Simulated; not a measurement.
# PdO2Ag2, a composed functional: a self-consistent calculation at fixed positions

Program: an electronic-structure code (development build), plane waves with its own PAW datasets. The cell matches entry 1509691 of the Crystallography Open Database, at 0.986 times its volume per atom.

## Input

Lengths are in Å, energies in eV and positions fractional. Keys for the starting density, mixing and convergence are left out.

```yaml
crystal:
  lattice:
    - [0.0, 2.99393, 0.0]
    - [4.533873, 0.0, 0.0]
    - [2.266936, 1.496965, -4.925636]
  atoms:
    - { symbol: Pd, position: [0.0, 0.0, 0.0] }
    - { symbol: O, position: [0.3627, 0.8627, 0.2746] }
    - { symbol: O, position: [0.6373, 0.1373, 0.7254] }
    - { symbol: Ag, position: [0.35758, 0.35758, 0.28484] }
    - { symbol: Ag, position: [0.64242, 0.64242, 0.71516] }
kpoints:
  mp_grid: { grid: [6, 5, 4], shift: [0.0, 0.0, 0.5] }
magnetization:
  spin_polarized: false
scf:
  occupations: { method: fermi_dirac }
  lower_state_search: "off"
hamiltonian:
  pseudopotentials: { kind: paw }
  xc:
    exchange: { pbe: { weight: 1.0, kappa: 0.655, mu: 0.2596 } }
    correlation: pbe
basis:
  ecutwfc: 420
```

## Result

- Free energy: -23366.0760 eV per cell, -4673.2152 eV per atom (its zero depends on the PAW datasets)
- Energy extrapolated to zero smearing: -23366.0685 eV per cell
- Valence electrons: 68
- k-points at the start of the run: 60
- Spin: not polarised

Electrons near each atom are the smooth valence density's integral over a sphere (radii in Å: Pd 1.40, O 0.95, Ag 1.40). The spheres may overlap, only waves up to 11 Å⁻¹ are summed, and the values aren't ionic charges.

| Atom | Electrons |
|---|---|
| Pd 1 | 17.69 |
| O 2 | 5.62 |
| O 3 | 5.62 |
| Ag 4 | 18.00 |
| Ag 5 | 18.00 |

Long-wave Fourier components of the smooth valence density, as its integral over the cell times exp(-iG·r), in electrons:

| h k l | d, Å | Re | Im |
|---|---|---|---|
| 0 0 1 | 4.926 | 6.43 | 0.00 |
| 0 1 1 | 4.119 | 1.72 | 0.00 |
| 0 1 0 | 4.119 | 1.72 | 0.00 |
| 1 0 0 | 2.865 | -9.63 | 0.00 |
| 1 0 1 | 2.865 | -9.63 | 0.00 |
| 0 1 2 | 2.659 | 24.1 | 0.00 |
| 0 1 -1 | 2.659 | 24.1 | 0.00 |
| 1 -1 0 | 2.498 | 23.9 | 0.00 |
| 1 1 1 | 2.498 | 23.9 | 0.00 |
| 0 0 2 | 2.463 | -16.9 | 0.00 |
| 0 2 1 | 2.267 | 35.3 | 0.00 |
| 1 -1 -1 | 2.228 | 5.55 | 0.00 |
| 1 1 0 | 2.228 | 5.55 | 0.00 |
| 1 1 2 | 2.228 | 5.55 | 0.00 |

This state isn't known to be the ground state.
